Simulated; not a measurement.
# Sr2CoF2Br2, r2SCAN +U with spin-orbit coupling: a self-consistent calculation at fixed positions

Program: an electronic-structure code (development build), plane waves with its own PAW datasets. The cell is a known structure type with other elements put in, then strained and with its atoms displaced. It was generated, and needn't be a real material.

## Input

Lengths are in Å, energies in eV and positions fractional. Keys for the starting density, mixing and convergence are left out.

```yaml
crystal:
  lattice:
    - [0.011951, 4.047822, 0.009058]
    - [4.12411, 0.011951, -0.002495]
    - [2.073387, 2.01044, -8.643943]
  atoms:
    - { symbol: Sr, position: [0.348134, 0.437962, 0.205525] }
    - { symbol: Sr, position: [0.653473, 0.586476, 0.771178] }
    - { symbol: Co, position: [0.959244, 0.024069, 0.99263], spin: 3, spin_axis: [0.2275, 0.2206, -0.94846] }
    - { symbol: F, position: [0.442561, 0.998411, 0.996381] }
    - { symbol: F, position: [0.979047, 0.504699, 0.001796] }
    - { symbol: Br, position: [0.12582, 0.163924, 0.718191] }
    - { symbol: Br, position: [0.91771, 0.887885, 0.28893] }
kpoints:
  mp_grid: { grid: [5, 5, 2], shift: [0.0, 0.5, 0.0] }
magnetization:
  noncollinear: true
  spin_orbit: true
scf:
  occupations: { method: cold, width: 0.0294 }
hamiltonian:
  pseudopotentials: { kind: paw_fr }
  xc: r2scan
  hubbard:
    projectors: all-electron-ortho-atomic
    sites: [{ species: Co, l: d, u_eff: 5.04 }]
basis:
  ecutwfc: 500
```

## Result

- Free energy: -19436.0743 eV per cell, -2776.5820 eV per atom (its zero depends on the PAW datasets)
- Energy extrapolated to zero smearing: -19436.0743 eV per cell
- Valence electrons: 65
- k-points at the start of the run: 50
- Spin: spinor wavefunctions
- Total spin moment of the cell: about (0.4, 0.3, -1.5) μB

Electrons near each atom are the smooth valence density's integral over a sphere (radii in Å: Sr 1.40, Co 1.39, F 0.96, Br 1.40). The spheres may overlap, only waves up to 11 Å⁻¹ are summed, and the values aren't ionic charges. The spin moments are the program's own, under a smooth weight round each atom that overlaps its neighbours', so an atom can show some of a neighbour's spin and they needn't add up to the total.

| Atom | Electrons | Spin moment (x, y, z), μB |
|---|---|---|
| Sr 1 | 8.13 | -0.01, -0.01, 0.03 |
| Sr 2 | 8.15 | -0.01, -0.01, 0.03 |
| Co 3 | 16.87 | 0.41, 0.40, -1.72 |
| F 4 | 6.78 | 0.03, 0.03, -0.12 |
| F 5 | 6.78 | 0.03, 0.03, -0.11 |
| Br 6 | 6.36 | 0.00, 0.00, 0.00 |
| Br 7 | 6.31 | 0.00, 0.00, 0.01 |

Eigenvalues of the Hubbard occupation matrices (spin and orbital together):

- Co 3 3d: 0.04 0.06 0.97 0.97 0.98 0.98 0.98 0.99 0.99 0.99

Long-wave Fourier components of the smooth valence density, as its integral over the cell times exp(-iG·r), in electrons:

| h k l | d, Å | Re | Im |
|---|---|---|---|
| 0 0 1 | 8.647 | 30.7 | 1.17 |
| 0 0 2 | 4.324 | 6.92 | 0.14 |
| 0 1 1 | 4.013 | 11.7 | -1.98 |
| 0 1 0 | 4.010 | 8.68 | -1.97 |
| 1 0 0 | 3.945 | 13.8 | 1.32 |
| 1 0 1 | 3.937 | 6.32 | 1.37 |
| 0 1 2 | 3.356 | 13.8 | 1.63 |
| 0 1 -1 | 3.352 | 9.60 | -2.09 |
| 1 0 -1 | 3.320 | 15.1 | 1.75 |
| 1 0 2 | 3.306 | 8.27 | 4.40 |
| 1 1 1 | 2.897 | 15.7 | -2.40 |
| 0 0 3 | 2.882 | 21.2 | 0.51 |
| 1 -1 0 | 2.880 | 13.9 | 2.94 |
| 1 1 0 | 2.749 | 3.48 | -1.34 |

This state isn't known to be the ground state.
